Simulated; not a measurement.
# Be3C6, a composed functional: a self-consistent calculation at fixed positions

Program: an electronic-structure code (development build), plane waves with its own PAW datasets. The cell is a known structure type with other elements put in, at an estimated volume. It was generated, and needn't be a real material.

## Input

Lengths are in Å, energies in eV and positions fractional. Keys for the starting density, mixing and convergence are left out.

```yaml
crystal:
  lattice:
    - [4.328945, 0.0, 0.0]
    - [-2.164473, 3.748979, 0.0]
    - [0.0, 0.0, 4.78788]
  atoms:
    - { symbol: Be, position: [0.47, 0.0, 0.3333] }
    - { symbol: Be, position: [0.0, 0.47, 0.66663] }
    - { symbol: Be, position: [0.53, 0.53, 0.99997] }
    - { symbol: C, position: [0.419, 0.269, 0.213] }
    - { symbol: C, position: [0.731, 0.15, 0.54633] }
    - { symbol: C, position: [0.85, 0.581, 0.87967] }
    - { symbol: C, position: [0.269, 0.419, 0.787] }
    - { symbol: C, position: [0.15, 0.731, 0.45367] }
    - { symbol: C, position: [0.581, 0.85, 0.12033] }
kpoints:
  mp_grid: { grid: [5, 5, 4], shift: [0.0, 0.0, 0.5] }
magnetization:
  spin_polarized: false
scf:
  occupations: { method: gaussian, width: 0.0236 }
  lower_state_search: "off"
hamiltonian:
  pseudopotentials: { kind: paw }
  xc: { exchange: slater, correlation: pbe }
basis:
  ecutwfc: 420
```

## Result

- Free energy: -1645.7907 eV per cell, -182.8656 eV per atom (its zero depends on the PAW datasets)
- Energy extrapolated to zero smearing: -1645.7902 eV per cell
- Valence electrons: 30
- k-points at the start of the run: 18
- Spin: not polarised

Electrons near each atom are the smooth valence density's integral over a sphere (radii in Å: Be 1.31, C 1.06). The spheres may overlap, only waves up to 11 Å⁻¹ are summed, and the values aren't ionic charges.

| Atom | Electrons |
|---|---|
| Be 1 | 6.19 |
| Be 2 | 6.19 |
| Be 3 | 6.19 |
| C 4 | 3.67 |
| C 5 | 3.67 |
| C 6 | 3.67 |
| C 7 | 3.67 |
| C 8 | 3.67 |
| C 9 | 3.67 |

Long-wave Fourier components of the smooth valence density, as its integral over the cell times exp(-iG·r), in electrons:

| h k l | d, Å | Re | Im |
|---|---|---|---|
| 0 1 0 | 3.749 | -3.31 | 0.00 |
| 1 0 0 | 3.749 | -3.31 | 0.00 |
| 1 -1 0 | 3.749 | -3.31 | 0.00 |
| 0 1 1 | 2.952 | -2.09 | -3.61 |
| 0 1 -1 | 2.952 | -3.40 | 5.88 |
| 1 0 1 | 2.952 | -3.40 | 5.88 |
| 1 0 -1 | 2.952 | -2.09 | -3.61 |
| 1 -1 1 | 2.952 | 4.17 | 0.00 |
| 1 -1 -1 | 2.952 | 6.79 | 0.00 |
| 1 1 0 | 2.164 | -1.84 | 2.72 |
| 1 -2 0 | 2.164 | -1.84 | 2.72 |
| 2 -1 0 | 2.164 | -1.84 | -2.72 |
| 0 1 2 | 2.018 | 0.05 | -0.09 |
| 0 1 -2 | 2.018 | 2.16 | 3.74 |

This state isn't known to be the ground state.
